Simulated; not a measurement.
# Sr3P2O8, r2SCAN: a self-consistent calculation at fixed positions

Program: an electronic-structure code (development build), plane waves with its own PAW datasets. The cell is a known structure type with other elements put in, at an estimated volume. It was generated, and needn't be a real material.

## Input

Lengths are in Å, energies in eV and positions fractional. Keys for the starting density, mixing and convergence are left out.

```yaml
crystal:
  lattice:
    - [5.493617, 0.0, 0.0]
    - [-2.746808, 4.757614, 0.0]
    - [-2.746808, 1.585871, 6.51495]
  atoms:
    - { symbol: Sr, position: [0.0, 0.0, 0.0] }
    - { symbol: Sr, position: [0.2036, 0.7964, 0.6108] }
    - { symbol: Sr, position: [0.7964, 0.2036, 0.3892] }
    - { symbol: P, position: [0.4052, 0.5948, 0.2156] }
    - { symbol: P, position: [0.5948, 0.4052, 0.7844] }
    - { symbol: O, position: [0.3235, 0.6765, 0.9705] }
    - { symbol: O, position: [0.6765, 0.3235, 0.0295] }
    - { symbol: O, position: [0.2736, 0.7264, 0.2981] }
    - { symbol: O, position: [0.2736, 0.2491, 0.2981] }
    - { symbol: O, position: [0.7509, 0.7264, 0.2981] }
    - { symbol: O, position: [0.7264, 0.2736, 0.7019] }
    - { symbol: O, position: [0.2491, 0.2736, 0.7019] }
    - { symbol: O, position: [0.7264, 0.7509, 0.7019] }
kpoints:
  mp_grid: { grid: [4, 4, 3], shift: [0.0, 0.0, 0.0] }
magnetization:
  spin_polarized: false
scf:
  occupations: { method: gaussian, width: 0.0585 }
  lower_state_search: "off"
hamiltonian:
  pseudopotentials: { kind: paw }
  xc: r2scan
basis:
  ecutwfc: 500
```

## Result

- Free energy: -16751.9515 eV per cell, -1288.6117 eV per atom (its zero depends on the PAW datasets)
- Energy extrapolated to zero smearing: -16751.9515 eV per cell
- Valence electrons: 88
- k-points at the start of the run: 17
- Spin: not polarised

Electrons near each atom are the smooth valence density's integral over a sphere (radii in Å: Sr 1.40, P 1.39, O 0.95). The spheres may overlap, only waves up to 11 Å⁻¹ are summed, and the values aren't ionic charges.

| Atom | Electrons |
|---|---|
| Sr 1 | 8.03 |
| Sr 2 | 8.05 |
| Sr 3 | 8.05 |
| P 4 | 8.53 |
| P 5 | 8.53 |
| O 6 | 5.85 |
| O 7 | 5.85 |
| O 8 | 5.86 |
| O 9 | 5.86 |
| O 10 | 5.86 |
| O 11 | 5.86 |
| O 12 | 5.86 |
| O 13 | 5.86 |

Long-wave Fourier components of the smooth valence density, as its integral over the cell times exp(-iG·r), in electrons:

| h k l | d, Å | Re | Im |
|---|---|---|---|
| 0 0 1 | 6.515 | -1.60 | 0.00 |
| 1 -1 -1 | 4.623 | -2.08 | 0.00 |
| 0 1 0 | 4.623 | -2.08 | 0.00 |
| 1 0 0 | 4.623 | -2.08 | 0.00 |
| 1 -1 0 | 4.278 | 2.12 | 0.00 |
| 0 1 1 | 4.278 | 2.12 | 0.00 |
| 1 0 -1 | 4.278 | 2.12 | 0.00 |
| 0 1 -1 | 3.409 | -4.13 | 0.00 |
| 1 0 1 | 3.409 | -4.13 | 0.00 |
| 1 -1 -2 | 3.409 | -4.13 | 0.00 |
| 0 0 2 | 3.257 | -10.9 | 0.00 |
| 1 -1 1 | 3.020 | 7.21 | 0.00 |
| 0 1 2 | 3.020 | 7.21 | 0.00 |
| 1 0 -2 | 3.020 | 7.21 | 0.00 |

This state isn't known to be the ground state.
